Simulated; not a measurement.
# Ir6Re2H8, PBE: a self-consistent calculation at fixed positions

Program: an electronic-structure code (development build), plane waves with its own PAW datasets. The cell is a known structure type with other elements put in, at an estimated volume. It was generated, and needn't be a real material.

## Input

Lengths are in Å, energies in eV and positions fractional. Keys for the starting density, mixing and convergence are left out.

```yaml
crystal:
  lattice:
    - [7.393404, 0.0, 0.0]
    - [-3.696702, 6.402876, 0.0]
    - [0.0, 0.0, 3.41558]
  atoms:
    - { symbol: Ir, position: [0.0734, 0.3285, 0.25] }
    - { symbol: Ir, position: [0.7449, 0.0734, 0.75] }
    - { symbol: Ir, position: [0.6715, 0.7449, 0.25] }
    - { symbol: Ir, position: [0.9266, 0.6715, 0.75] }
    - { symbol: Ir, position: [0.2551, 0.9266, 0.25] }
    - { symbol: Ir, position: [0.3285, 0.2551, 0.75] }
    - { symbol: Re, position: [0.3333, 0.6667, 0.75] }
    - { symbol: Re, position: [0.6666, 0.3333, 0.25] }
    - { symbol: H, position: [0.0, 0.0, 0.0] }
    - { symbol: H, position: [0.0, 0.0, 0.5] }
    - { symbol: H, position: [0.395, 0.439, 0.25] }
    - { symbol: H, position: [0.956, 0.395, 0.75] }
    - { symbol: H, position: [0.561, 0.956, 0.25] }
    - { symbol: H, position: [0.605, 0.561, 0.75] }
    - { symbol: H, position: [0.044, 0.605, 0.25] }
    - { symbol: H, position: [0.439, 0.044, 0.75] }
kpoints:
  mp_grid: { grid: [3, 3, 5], shift: [0.0, 0.0, 0.5] }
magnetization:
  spin_polarized: false
scf:
  occupations: { method: fermi_dirac }
  lower_state_search: "off"
hamiltonian:
  pseudopotentials: { kind: paw }
  xc: pbe
basis:
  ecutwfc: 420
```

## Result

- Free energy: -93463.7236 eV per cell, -5841.4827 eV per atom (its zero depends on the PAW datasets)
- Energy extrapolated to zero smearing: -93463.5290 eV per cell
- Valence electrons: 140
- k-points at the start of the run: 15
- Spin: not polarised

Electrons near each atom are the smooth valence density's integral over a sphere (radii in Å: Ir 1.40, Re 1.40, H 0.66). The spheres may overlap, only waves up to 11 Å⁻¹ are summed, and the values aren't ionic charges.

| Atom | Electrons |
|---|---|
| Ir 1 | 15.89 |
| Ir 2 | 15.89 |
| Ir 3 | 15.89 |
| Ir 4 | 15.89 |
| Ir 5 | 15.89 |
| Ir 6 | 15.89 |
| Re 7 | 13.29 |
| Re 8 | 13.29 |
| H 9 | 0.49 |
| H 10 | 0.49 |
| H 11 | 0.56 |
| H 12 | 0.56 |
| H 13 | 0.56 |
| H 14 | 0.56 |
| H 15 | 0.56 |
| H 16 | 0.56 |

Long-wave Fourier components of the smooth valence density, as its integral over the cell times exp(-iG·r), in electrons:

| h k l | d, Å | Re | Im |
|---|---|---|---|
| 0 1 0 | 6.403 | -0.83 | 0.00 |
| 1 0 0 | 6.403 | -0.84 | 0.00 |
| 1 -1 0 | 6.403 | -0.84 | 0.00 |
| 1 1 0 | 3.697 | -10.2 | 0.01 |
| 1 -2 0 | 3.697 | -10.2 | 0.01 |
| 2 -1 0 | 3.697 | -10.2 | 0.01 |
| 0 2 0 | 3.201 | -25.1 | 0.00 |
| 2 0 0 | 3.201 | -25.1 | -0.01 |
| 2 -2 0 | 3.201 | -25.1 | -0.01 |
| 0 1 1 | 3.014 | -2.28 | 0.00 |
| 0 1 -1 | 3.014 | 2.28 | 0.00 |
| 1 0 1 | 3.014 | 2.27 | 0.00 |
| 1 0 -1 | 3.014 | -2.27 | 0.00 |
| 1 -1 1 | 3.014 | -2.27 | 0.00 |

This state isn't known to be the ground state.
